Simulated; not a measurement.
# Cr2O2Cl2, PBE0: a self-consistent calculation at fixed positions

Program: an electronic-structure code (development build), plane waves with its own PAW datasets. The cell is a known structure type with other elements put in, at an estimated volume. It was generated, and needn't be a real material.

## Input

Lengths are in Å, energies in eV and positions fractional. Keys for the starting density, mixing and convergence are left out.

```yaml
crystal:
  lattice:
    - [3.74836156, 0.0, 0.0]
    - [0.0, 3.29855849, 0.0]
    - [0.0, 0.0, 7.64665814]
  atoms:
    - { symbol: Cr, position: [0.0, 0.5, 0.097], spin: 3.0 }
    - { symbol: Cr, position: [0.5, 0.0, 0.903], spin: -3.0 }
    - { symbol: O, position: [0.0, 0.0, 0.917], spin: 0.0 }
    - { symbol: O, position: [0.5, 0.5, 0.083], spin: 0.0 }
    - { symbol: Cl, position: [0.0, 0.0, 0.305], spin: 0.0 }
    - { symbol: Cl, position: [0.5, 0.5, 0.695], spin: 0.0 }
kpoints:
  mp_grid: { grid: [5, 6, 3], shift: [0, 0, 0] }
magnetization:
  spin_polarized: true
scf:
  occupations: { method: fermi_dirac, width: 0.1214 }
hamiltonian:
  pseudopotentials: { kind: paw }
  xc: pbe0
basis:
  ecutwfc: 420
```

## Result

- Free energy: -10054.7116 eV per cell, -1675.7853 eV per atom (its zero depends on the PAW datasets)
- Energy extrapolated to zero smearing: -10054.7116 eV per cell
- Valence electrons: 54
- k-points at the start of the run: 24
- Spin: collinear
- Total spin moment of the cell: about 0.0 μB

Electrons near each atom are the smooth valence density's integral over a sphere (radii in Å: Cr 1.40, O 0.95, Cl 1.28). The spheres may overlap, only waves up to 11 Å⁻¹ are summed, and the values aren't ionic charges. The spin moments are the program's own, from other spheres that don't overlap.

| Atom | Electrons | Spin moment, μB |
|---|---|---|
| Cr 1 | 14.00 | 2.34 |
| Cr 2 | 14.00 | -2.34 |
| O 3 | 5.83 | -0.07 |
| O 4 | 5.83 | 0.07 |
| Cl 5 | 6.32 | -0.02 |
| Cl 6 | 6.32 | 0.02 |

Long-wave Fourier components of the smooth valence density, as its integral over the cell times exp(-iG·r), in electrons:

| h k l | d, Å | Re | Im |
|---|---|---|---|
| 0 0 1 | 7.647 | 26.8 | 0.00 |
| 0 0 2 | 3.823 | 5.17 | 0.00 |
| 1 0 1 | 3.366 | 0.00 | -14.1 |
| 1 0 -1 | 3.366 | 0.00 | 14.1 |
| 0 1 1 | 3.029 | 0.00 | 8.41 |
| 0 1 -1 | 3.029 | 0.00 | -8.41 |
| 1 0 2 | 2.677 | 0.00 | -5.36 |
| 1 0 -2 | 2.677 | 0.00 | 5.36 |
| 0 0 3 | 2.549 | 0.34 | 0.00 |
| 0 1 2 | 2.498 | 0.00 | 25.3 |
| 0 1 -2 | 2.498 | 0.00 | -25.3 |
| 1 1 0 | 2.476 | -3.30 | 0.00 |
| 1 -1 0 | 2.476 | -3.30 | 0.00 |
| 1 1 1 | 2.356 | -7.72 | 0.00 |

This state isn't known to be the ground state. A hybrid can settle in a wrong state on a partly filled d or f shell, so these values are doubtful.
